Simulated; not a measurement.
# S16Cd4Al8, r2SCAN: a self-consistent calculation at fixed positions

Program: an electronic-structure code (development build), plane waves with its own PAW datasets. The cell is strained, with displaced atoms. It was generated, and needn't be a real material.

## Input

Lengths are in Å, energies in eV and positions fractional. Keys for the starting density, mixing and convergence are left out.

```yaml
crystal:
  lattice:
    - [2.91149, 2.668379, 5.089608]
    - [8.443253, -2.468189, -5.040532]
    - [2.966072, 8.42852, -5.347302]
  atoms:
    - { symbol: S, position: [0.33765, 0.034278, 0.053603] }
    - { symbol: S, position: [0.851109, 0.543451, 0.050829] }
    - { symbol: S, position: [0.099455, 0.285742, 0.55361] }
    - { symbol: S, position: [0.606845, 0.781141, 0.553429] }
    - { symbol: S, position: [0.642675, 0.465149, 0.446019] }
    - { symbol: S, position: [0.138064, 0.959235, 0.451798] }
    - { symbol: S, position: [0.902427, 0.217676, 0.937989] }
    - { symbol: S, position: [0.397959, 0.72009, 0.940434] }
    - { symbol: S, position: [0.470207, 0.403691, 0.821707] }
    - { symbol: S, position: [0.971104, 0.900207, 0.820056] }
    - { symbol: S, position: [0.728153, 0.153074, 0.317678] }
    - { symbol: S, position: [0.230257, 0.655991, 0.310464] }
    - { symbol: S, position: [0.549303, 0.10888, 0.684545] }
    - { symbol: S, position: [0.041926, 0.604368, 0.685329] }
    - { symbol: S, position: [0.270224, 0.351122, 0.200489] }
    - { symbol: S, position: [0.765338, 0.848441, 0.191174] }
    - { symbol: Cd, position: [0.376083, 0.124706, 0.25243] }
    - { symbol: Cd, position: [0.868842, 0.622051, 0.253445] }
    - { symbol: Cd, position: [0.118837, 0.373627, 0.746311] }
    - { symbol: Cd, position: [0.624215, 0.879677, 0.752063] }
    - { symbol: Al, position: [0.178393, 0.067672, 0.622195] }
    - { symbol: Al, position: [0.680072, 0.559925, 0.623711] }
    - { symbol: Al, position: [0.938173, 0.317355, 0.129821] }
    - { symbol: Al, position: [0.449971, 0.810027, 0.12403] }
    - { symbol: Al, position: [0.994389, 0.99718, 0.001376] }
    - { symbol: Al, position: [0.508239, 0.503173, 0.002742] }
    - { symbol: Al, position: [0.751498, 0.245757, 0.500499] }
    - { symbol: Al, position: [0.238221, 0.749271, 0.505115] }
kpoints:
  mp_grid: { grid: [3, 2, 2], shift: [0.0, 0.5, 0.5] }
magnetization:
  spin_polarized: false
scf:
  occupations: { method: gaussian, width: 0.0179 }
  lower_state_search: "off"
hamiltonian:
  pseudopotentials: { kind: paw }
  xc: r2scan
basis:
  ecutwfc: 500
```

## Result

- Free energy: -51917.9128 eV per cell, -1854.2112 eV per atom (its zero depends on the PAW datasets)
- Energy extrapolated to zero smearing: -51917.9128 eV per cell
- Valence electrons: 200
- k-points at the start of the run: 6
- Spin: not polarised

Electrons near each atom are the smooth valence density's integral over a sphere (radii in Å: S 1.32, Cd 1.40, Al 1.40). The spheres may overlap, only waves up to 11 Å⁻¹ are summed, and the values aren't ionic charges.

| Atom | Electrons |
|---|---|
| S 1 | 5.40 |
| S 2 | 5.43 |
| S 3 | 5.47 |
| S 4 | 5.40 |
| S 5 | 5.45 |
| S 6 | 5.45 |
| S 7 | 5.43 |
| S 8 | 5.45 |
| S 9 | 5.39 |
| S 10 | 5.41 |
| S 11 | 5.42 |
| S 12 | 5.39 |
| S 13 | 5.47 |
| S 14 | 5.48 |
| S 15 | 5.42 |
| S 16 | 5.50 |
| Cd 17 | 18.87 |
| Cd 18 | 18.93 |
| Cd 19 | 18.98 |
| Cd 20 | 18.97 |
| Al 21 | 2.08 |
| Al 22 | 2.12 |
| Al 23 | 2.07 |
| Al 24 | 2.24 |
| Al 25 | 2.16 |
| Al 26 | 2.09 |
| Al 27 | 2.25 |
| Al 28 | 2.23 |

Long-wave Fourier components of the smooth valence density, as its integral over the cell times exp(-iG·r), in electrons:

| h k l | d, Å | Re | Im |
|---|---|---|---|
| 0 0 1 | 9.900 | -1.45 | 0.22 |
| 0 1 0 | 9.589 | -0.01 | -0.03 |
| 0 1 1 | 8.261 | 1.24 | 2.04 |
| 1 0 0 | 6.367 | 0.46 | 1.42 |
| 0 1 -1 | 6.030 | 0.18 | 0.30 |
| 1 -1 0 | 5.686 | -0.15 | 1.39 |
| 1 0 1 | 5.611 | -0.82 | 1.36 |
| 1 -1 -1 | 5.143 | 63.6 | 1.64 |
| 1 0 -1 | 5.131 | -0.41 | -1.42 |
| 0 1 2 | 5.074 | 0.07 | 1.68 |
| 1 1 0 | 4.990 | -60.3 | -4.45 |
| 0 0 2 | 4.950 | -58.8 | -3.17 |
| 1 1 1 | 4.949 | -1.45 | 0.05 |
| 0 2 1 | 4.947 | -60.0 | 4.17 |

This state isn't known to be the ground state.
